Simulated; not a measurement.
# NdCuGa3, LDA with spin-orbit coupling: a self-consistent calculation at fixed positions

Program: an electronic-structure code (development build), plane waves with its own PAW datasets. The cell matches entry 4344618 of the Crystallography Open Database, at 0.999 times its volume per atom.

## Input

Lengths are in Å, energies in eV and positions fractional. Keys for the starting density, mixing and convergence are left out.

```yaml
crystal:
  lattice:
    - [0.0, 4.190169, 0.0]
    - [4.190169, 0.0, 0.0]
    - [2.095085, 2.095085, -5.203096]
  atoms:
    - { symbol: Nd, position: [0.5691, 0.5691, 0.8618], spin: 3, spin_axis: [0.0, 1.0, 0.0] }
    - { symbol: Cu, position: [0.1834, 0.1834, 0.6332], spin: 1, spin_axis: [0.0, 1.0, 0.0] }
    - { symbol: Ga, position: [0.9558, 0.9558, 0.0884] }
    - { symbol: Ga, position: [0.8197, 0.3197, 0.3606] }
    - { symbol: Ga, position: [0.3197, 0.8197, 0.3606] }
kpoints:
  mp_grid: { grid: [5, 5, 4], shift: [0.0, 0.0, 0.0] }
magnetization:
  noncollinear: true
  spin_orbit: true
scf:
  occupations: { method: methfessel_paxton, width: 0.0735 }
hamiltonian:
  pseudopotentials: { kind: paw_fr }
  xc: lda
basis:
  ecutwfc: 420
```

## Result

- Free energy: -24830.3631 eV per cell, -4966.0726 eV per atom (its zero depends on the PAW datasets)
- Energy extrapolated to zero smearing: -24830.3642 eV per cell
- Valence electrons: 72
- k-points at the start of the run: 100
- Spin: spinor wavefunctions
- Total spin moment of the cell: about (-0.9, 3.0, 0.8) μB

Electrons near each atom are the smooth valence density's integral over a sphere (radii in Å: Nd 1.40, Cu 1.40, Ga 1.40). The spheres may overlap, only waves up to 11 Å⁻¹ are summed, and the values aren't ionic charges. The spin moments are the program's own, under a smooth weight round each atom that overlaps its neighbours', so an atom can show some of a neighbour's spin and they needn't add up to the total.

| Atom | Electrons | Spin moment (x, y, z), μB |
|---|---|---|
| Nd 1 | 11.51 | -0.84, 2.71, 0.75 |
| Cu 2 | 18.82 | 0.00, 0.00, 0.00 |
| Ga 3 | 12.45 | 0.00, -0.01, 0.00 |
| Ga 4 | 12.26 | 0.00, 0.00, 0.00 |
| Ga 5 | 12.26 | 0.00, 0.00, 0.00 |

Long-wave Fourier components of the smooth valence density, as the integral over the cell of the density times exp(-iG·r), in electrons:

| h k l | d, Å | Re | Im |
|---|---|---|---|
| 0 0 1 | 5.203 | -9.61 | -2.45 |
| 0 1 0 | 3.887 | 8.67 | -8.28 |
| 0 1 1 | 3.887 | 8.66 | 8.28 |
| 1 0 0 | 3.887 | 8.67 | -8.28 |
| 1 0 1 | 3.887 | 8.66 | 8.28 |
| 1 1 1 | 2.963 | 11.8 | 0.00 |
| 1 -1 0 | 2.963 | 11.8 | 0.00 |
| 0 1 2 | 2.672 | -8.83 | -16.0 |
| 0 1 -1 | 2.672 | -8.82 | 16.0 |
| 1 0 2 | 2.672 | -8.83 | -16.0 |
| 1 0 -1 | 2.672 | -8.82 | 16.0 |
| 0 0 2 | 2.602 | -1.57 | 0.71 |
| 1 1 0 | 2.575 | 12.1 | -22.4 |
| 1 1 2 | 2.575 | 12.1 | 22.4 |

This state isn't known to be the ground state. An open f shell has many self-consistent states, and a run often ends in a higher one.
